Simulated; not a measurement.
# Ta8, revPBE: a self-consistent calculation at fixed positions

Program: an electronic-structure code (development build), plane waves with its own PAW datasets. The cell is strained, with displaced atoms. It was generated, and needn't be a real material.

## Input

Lengths are in Å, energies in eV and positions fractional. Keys for the starting density, mixing and convergence are left out.

```yaml
crystal:
  lattice:
    - [-3.006876, 3.341578, 3.188875]
    - [3.242929, 0.017367, 3.40756]
    - [3.021334, 3.335759, -3.168597]
  atoms:
    - { symbol: Ta, position: [0.019286, 0.021524, 0.992227] }
    - { symbol: Ta, position: [0.512246, 0.016928, 0.010573] }
    - { symbol: Ta, position: [0.49381, 0.005698, 0.496198] }
    - { symbol: Ta, position: [0.25684, 0.489506, 0.228245] }
    - { symbol: Ta, position: [0.972146, 0.987393, 0.481671] }
    - { symbol: Ta, position: [0.735446, 0.475341, 0.244771] }
    - { symbol: Ta, position: [0.75232, 0.507787, 0.745916] }
    - { symbol: Ta, position: [0.257671, 0.470506, 0.756046] }
kpoints:
  mp_grid: { grid: [4, 4, 4], shift: [0.0, 0.5, 0.0] }
magnetization:
  spin_polarized: false
scf:
  occupations: { method: fermi_dirac, width: 0.0195 }
  lower_state_search: "off"
hamiltonian:
  pseudopotentials: { kind: paw }
  xc: revpbe
basis:
  ecutwfc: 420
```

## Result

- Free energy: -79527.9815 eV per cell, -9940.9977 eV per atom (its zero depends on the PAW datasets)
- Energy extrapolated to zero smearing: -79527.9748 eV per cell
- Valence electrons: 104
- k-points at the start of the run: 32
- Spin: not polarised

Electrons near each atom are the smooth valence density's integral over a sphere (radii in Å: Ta 1.40). The spheres may overlap, only waves up to 11 Å⁻¹ are summed, and the values aren't ionic charges.

| Atom | Electrons |
|---|---|
| Ta 1 | 11.53 |
| Ta 2 | 11.60 |
| Ta 3 | 11.51 |
| Ta 4 | 11.58 |
| Ta 5 | 11.48 |
| Ta 6 | 11.61 |
| Ta 7 | 11.47 |
| Ta 8 | 11.51 |

Long-wave Fourier components of the smooth valence density, as its integral over the cell times exp(-iG·r), in electrons:

| h k l | d, Å | Re | Im |
|---|---|---|---|
| 1 0 0 | 5.311 | -1.96 | 0.93 |
| 0 0 1 | 5.306 | 1.92 | -1.55 |
| 0 1 0 | 4.698 | 0.12 | -5.42 |
| 1 0 -1 | 4.375 | -0.26 | -4.44 |
| 1 1 0 | 3.585 | -0.22 | 1.62 |
| 0 1 -1 | 3.562 | -0.89 | -1.17 |
| 0 1 1 | 3.474 | -2.07 | -3.65 |
| 1 -1 0 | 3.456 | 2.40 | -0.19 |
| 1 0 1 | 3.339 | 0.31 | -1.65 |
| 1 1 -1 | 3.287 | -0.44 | 1.82 |
| 1 -1 -1 | 3.123 | 0.09 | -0.81 |
| 1 1 1 | 2.731 | 0.61 | -3.20 |
| 1 -1 1 | 2.712 | 0.28 | 2.19 |
| 2 0 -1 | 2.674 | 0.17 | -3.62 |

This state isn't known to be the ground state.
